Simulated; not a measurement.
# SrCd2Sb2, a composed functional: a self-consistent calculation at fixed positions

Program: an electronic-structure code (development build), plane waves with its own PAW datasets. The cell matches entry 7221362 of the Crystallography Open Database, at 1.029 times its volume per atom.

## Input

Lengths are in Å, energies in eV and positions fractional. Keys for the starting density, mixing and convergence are left out.

```yaml
crystal:
  lattice:
    - [2.376853, 4.116827, 0.0]
    - [-2.376853, 4.116827, 0.0]
    - [0.0, 0.0, 7.89626]
  atoms:
    - { symbol: Sr, position: [0.0, 0.0, 0.0] }
    - { symbol: Cd, position: [0.3333, 0.3334, 0.6308] }
    - { symbol: Cd, position: [0.6667, 0.6666, 0.3692] }
    - { symbol: Sb, position: [0.3333, 0.3334, 0.2508] }
    - { symbol: Sb, position: [0.6667, 0.6666, 0.7492] }
kpoints:
  mp_grid: { grid: [3, 3, 1], shift: [0, 0, 0] }
magnetization:
  spin_polarized: false
scf:
  occupations: { method: fermi_dirac }
hamiltonian:
  pseudopotentials: { kind: paw }
  xc: { exchange: pbe, correlation: pbe, exx: { coeff: 0.056 } }
basis:
  ecutwfc: 420
```

## Result

The hybrid ran on the mesh above. Its free energy and density were then corrected to a 5×5×3 mesh, by adding the change that a PBE run showed between the two meshes.

- Free energy: -33028.1730 eV per cell, -6605.6346 eV per atom (its zero depends on the PAW datasets)
- Valence electrons: 80
- k-points at the start of the run: 4
- Spin: not polarised

Electrons near each atom are the smooth valence density's integral over a sphere (radii in Å: Sr 1.40, Cd 1.40, Sb 1.40). The spheres may overlap, only waves up to 11 Å⁻¹ are summed, and the values aren't ionic charges.

| Atom | Electrons |
|---|---|
| Sr 1 | 8.00 |
| Cd 2 | 18.69 |
| Cd 3 | 18.69 |
| Sb 4 | 13.21 |
| Sb 5 | 13.21 |

Long-wave Fourier components of the smooth valence density, as its integral over the cell times exp(-iG·r), in electrons:

| h k l | d, Å | Re | Im |
|---|---|---|---|
| 0 0 1 | 7.896 | -17.0 | 0.00 |
| 0 1 0 | 4.117 | -20.8 | 0.00 |
| 1 0 0 | 4.117 | -20.8 | 0.00 |
| 1 1 0 | 4.117 | -20.8 | 0.00 |
| 0 0 2 | 3.948 | -18.0 | 0.00 |
| 0 1 1 | 3.651 | 17.1 | 0.00 |
| 0 1 -1 | 3.651 | 14.7 | 0.00 |
| 1 0 1 | 3.651 | 17.1 | 0.00 |
| 1 0 -1 | 3.651 | 14.6 | 0.00 |
| 1 1 1 | 3.651 | 14.6 | 0.00 |
| 1 1 -1 | 3.651 | 17.1 | 0.00 |
| 0 1 2 | 2.849 | -8.49 | 0.00 |
| 0 1 -2 | 2.849 | 36.1 | 0.00 |
| 1 0 2 | 2.849 | -8.51 | 0.00 |

This state isn't known to be the ground state.
